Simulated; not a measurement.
# O4N4Nb4, PBE: a self-consistent calculation at fixed positions

Program: an electronic-structure code (development build), plane waves with its own PAW datasets. The cell is strained, with displaced atoms. It was generated, and needn't be a real material.

## Input

Lengths are in Å, energies in eV and positions fractional. Keys for the starting density, mixing and convergence are left out.

```yaml
crystal:
  lattice:
    - [5.147396, -0.047654, -0.096851]
    - [-0.048258, 5.028385, 0.065325]
    - [-1.054787, 0.075174, 5.12733]
  atoms:
    - { symbol: O, position: [0.002257, 0.3069, 0.32603] }
    - { symbol: O, position: [0.955796, 0.806056, 0.094823] }
    - { symbol: O, position: [0.920203, 0.672929, 0.625852] }
    - { symbol: O, position: [0.060809, 0.170599, 0.809869] }
    - { symbol: "N", position: [0.466999, 0.781447, 0.50509] }
    - { symbol: "N", position: [0.547006, 0.275415, 0.041211] }
    - { symbol: "N", position: [0.55283, 0.248054, 0.543278] }
    - { symbol: "N", position: [0.434304, 0.795946, 0.991286] }
    - { symbol: Nb, position: [0.290721, 0.063612, 0.139458] }
    - { symbol: Nb, position: [0.689041, 0.521959, 0.286482] }
    - { symbol: Nb, position: [0.687795, 0.908552, 0.792637] }
    - { symbol: Nb, position: [0.274577, 0.438435, 0.692124] }
kpoints:
  mp_grid: { grid: [4, 4, 4], shift: [0.0, 0.0, 0.5] }
magnetization:
  spin_polarized: false
scf:
  occupations: { method: fermi_dirac }
  lower_state_search: "off"
hamiltonian:
  pseudopotentials: { kind: paw }
  xc: pbe
basis:
  ecutwfc: 420
```

## Result

- Free energy: -22020.9949 eV per cell, -1835.0829 eV per atom (its zero depends on the PAW datasets)
- Energy extrapolated to zero smearing: -22020.9934 eV per cell
- Valence electrons: 96
- k-points at the start of the run: 32
- Spin: not polarised

Electrons near each atom are the smooth valence density's integral over a sphere (radii in Å: O 0.95, N 1.02, Nb 1.40). The spheres may overlap, only waves up to 11 Å⁻¹ are summed, and the values aren't ionic charges.

| Atom | Electrons |
|---|---|
| O 1 | 5.72 |
| O 2 | 5.77 |
| O 3 | 5.76 |
| O 4 | 5.83 |
| N 5 | 5.12 |
| N 6 | 5.32 |
| N 7 | 4.97 |
| N 8 | 5.27 |
| Nb 9 | 12.36 |
| Nb 10 | 12.06 |
| Nb 11 | 12.46 |
| Nb 12 | 11.67 |

Long-wave Fourier components of the smooth valence density, as its integral over the cell times exp(-iG·r), in electrons:

| h k l | d, Å | Re | Im |
|---|---|---|---|
| 0 0 1 | 5.105 | 3.29 | 3.03 |
| 0 1 0 | 5.027 | 0.03 | -0.90 |
| 1 0 0 | 5.022 | -7.69 | 1.09 |
| 1 0 -1 | 4.053 | -2.97 | -4.52 |
| 0 1 1 | 3.628 | 11.7 | 4.26 |
| 1 -1 0 | 3.576 | 9.67 | -2.34 |
| 0 1 -1 | 3.537 | 18.5 | -1.73 |
| 1 1 0 | 3.530 | -12.5 | -4.09 |
| 1 0 1 | 3.242 | 1.68 | -3.48 |
| 1 -1 -1 | 3.203 | 24.7 | -8.30 |
| 1 1 -1 | 3.109 | 19.9 | 5.33 |
| 1 1 1 | 2.734 | -15.9 | -6.56 |
| 1 -1 1 | 2.715 | -15.4 | -1.28 |
| 0 0 2 | 2.553 | -7.32 | -8.60 |

This state isn't known to be the ground state.
